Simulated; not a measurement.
# Sb4O8, LDA: a self-consistent calculation at fixed positions

Program: an electronic-structure code (development build), plane waves with its own PAW datasets. The cell matches entry 9005378 of the Crystallography Open Database, at 1.018 times its volume per atom.

## Input

Lengths are in Å, energies in eV and positions fractional. Keys for the starting density, mixing and convergence are left out.

```yaml
crystal:
  lattice:
    - [6.0662459, 2.43233274, 0.0]
    - [6.0662459, -2.43233274, 0.0]
    - [1.36493299, 0.0, -5.24005751]
  atoms:
    - { symbol: Sb, position: [0.5, 0.0, 0.0] }
    - { symbol: Sb, position: [0.0, 0.5, 0.5] }
    - { symbol: Sb, position: [0.2851, 0.7149, 0.75] }
    - { symbol: Sb, position: [0.7149, 0.2851, 0.25] }
    - { symbol: O, position: [0.2435, 0.1401, 0.3254] }
    - { symbol: O, position: [0.8599, 0.7565, 0.1746] }
    - { symbol: O, position: [0.7565, 0.8599, 0.6746] }
    - { symbol: O, position: [0.1401, 0.2435, 0.8254] }
    - { symbol: O, position: [0.5061, 0.6817, 0.0351] }
    - { symbol: O, position: [0.3183, 0.4939, 0.4649] }
    - { symbol: O, position: [0.4939, 0.3183, 0.9649] }
    - { symbol: O, position: [0.6817, 0.5061, 0.5351] }
kpoints:
  mp_grid: { grid: [4, 4, 4], shift: [0.5, 0.5, 0.5] }
magnetization:
  spin_polarized: false
scf:
  occupations: { method: fermi_dirac }
  lower_state_search: "off"
hamiltonian:
  pseudopotentials: { kind: paw }
  xc: lda
basis:
  ecutwfc: 420
```

## Result

- Free energy: -29781.9608 eV per cell, -2481.8301 eV per atom (its zero depends on the PAW datasets)
- Energy extrapolated to zero smearing: -29781.9608 eV per cell
- Valence electrons: 108
- k-points at the start of the run: 20
- Spin: not polarised

Electrons near each atom are the smooth valence density's integral over a sphere (radii in Å: Sb 1.40, O 0.95). The spheres may overlap, only waves up to 11 Å⁻¹ are summed, and the values aren't ionic charges.

| Atom | Electrons |
|---|---|
| Sb 1 | 13.92 |
| Sb 2 | 13.92 |
| Sb 3 | 13.14 |
| Sb 4 | 13.14 |
| O 5 | 5.72 |
| O 6 | 5.72 |
| O 7 | 5.72 |
| O 8 | 5.72 |
| O 9 | 5.74 |
| O 10 | 5.74 |
| O 11 | 5.74 |
| O 12 | 5.74 |

Long-wave Fourier components of the smooth valence density, as its integral over the cell times exp(-iG·r), in electrons:

| h k l | d, Å | Re | Im |
|---|---|---|---|
| 1 1 0 | 5.870 | -8.08 | 0.00 |
| 0 1 0 | 4.494 | -12.5 | 0.00 |
| 1 0 0 | 4.494 | -12.5 | 0.00 |
| 0 1 1 | 3.587 | 7.02 | 0.00 |
| 1 0 1 | 3.587 | -7.02 | 0.00 |
| 0 1 -1 | 3.260 | 35.6 | 0.00 |
| 1 0 -1 | 3.260 | -35.6 | 0.00 |
| 1 2 0 | 3.049 | -15.9 | 0.00 |
| 2 1 0 | 3.049 | -15.9 | 0.00 |
| 2 2 0 | 2.935 | 23.8 | 0.00 |
| 1 2 1 | 2.894 | -28.4 | 0.00 |
| 2 1 1 | 2.894 | 28.4 | 0.00 |
| 1 1 2 | 2.655 | -16.5 | 0.00 |
| 0 0 2 | 2.620 | 4.99 | 0.00 |

This state isn't known to be the ground state.
